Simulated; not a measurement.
# Li6As2, PBE: a self-consistent calculation at fixed positions

Program: an electronic-structure code (development build), plane waves with its own PAW datasets. The cell is a known structure type with other elements put in, at an estimated volume. It was generated, and needn't be a real material.

## Input

Lengths are in Å, energies in eV and positions fractional. Keys for the starting density, mixing and convergence are left out.

```yaml
crystal:
  lattice:
    - [4.339246, 0.0, 0.0]
    - [-2.169623, 3.757903, 0.0]
    - [0.0, 0.0, 7.754327]
  atoms:
    - { symbol: Li, position: [0.0, 0.0, 0.25] }
    - { symbol: Li, position: [0.0, 0.0, 0.75] }
    - { symbol: Li, position: [0.3333, 0.6667, 0.5839] }
    - { symbol: Li, position: [0.6666, 0.3333, 0.0839] }
    - { symbol: Li, position: [0.3333, 0.6667, 0.9161] }
    - { symbol: Li, position: [0.6667, 0.3334, 0.4161] }
    - { symbol: As, position: [0.3333, 0.6667, 0.25] }
    - { symbol: As, position: [0.6666, 0.3333, 0.75] }
kpoints:
  mp_grid: { grid: [5, 5, 3], shift: [0.0, 0.0, 0.5] }
magnetization:
  spin_polarized: false
scf:
  occupations: { method: fermi_dirac, width: 0.0725 }
  lower_state_search: "off"
hamiltonian:
  pseudopotentials: { kind: paw }
  xc: pbe
basis:
  ecutwfc: 420
```

## Result

- Free energy: -10946.1603 eV per cell, -1368.2700 eV per atom (its zero depends on the PAW datasets)
- Energy extrapolated to zero smearing: -10946.1603 eV per cell
- Valence electrons: 48
- k-points at the start of the run: 38
- Spin: not polarised

Electrons near each atom are the smooth valence density's integral over a sphere (radii in Å: Li 1.40, As 1.40). The spheres may overlap, only waves up to 11 Å⁻¹ are summed, and the values aren't ionic charges.

| Atom | Electrons |
|---|---|
| Li 1 | 2.91 |
| Li 2 | 2.91 |
| Li 3 | 2.72 |
| Li 4 | 2.72 |
| Li 5 | 2.72 |
| Li 6 | 2.72 |
| As 7 | 14.17 |
| As 8 | 14.17 |

Long-wave Fourier components of the smooth valence density, as its integral over the cell times exp(-iG·r), in electrons:

| h k l | d, Å | Re | Im |
|---|---|---|---|
| 0 0 2 | 3.877 | -23.7 | 0.00 |
| 0 1 0 | 3.758 | -11.6 | 0.00 |
| 1 0 0 | 3.758 | -11.6 | 0.00 |
| 1 -1 0 | 3.758 | -11.6 | 0.00 |
| 0 1 1 | 3.382 | 15.5 | 0.00 |
| 0 1 -1 | 3.382 | -15.5 | 0.00 |
| 1 0 1 | 3.382 | -15.5 | -0.01 |
| 1 0 -1 | 3.382 | 15.5 | 0.00 |
| 1 -1 1 | 3.382 | 15.5 | 0.00 |
| 1 -1 -1 | 3.382 | -15.5 | 0.00 |
| 0 1 2 | 2.698 | 4.04 | 0.00 |
| 0 1 -2 | 2.698 | 4.04 | 0.00 |
| 1 0 2 | 2.698 | 4.05 | 0.00 |
| 1 0 -2 | 2.698 | 4.05 | 0.00 |

This state isn't known to be the ground state.
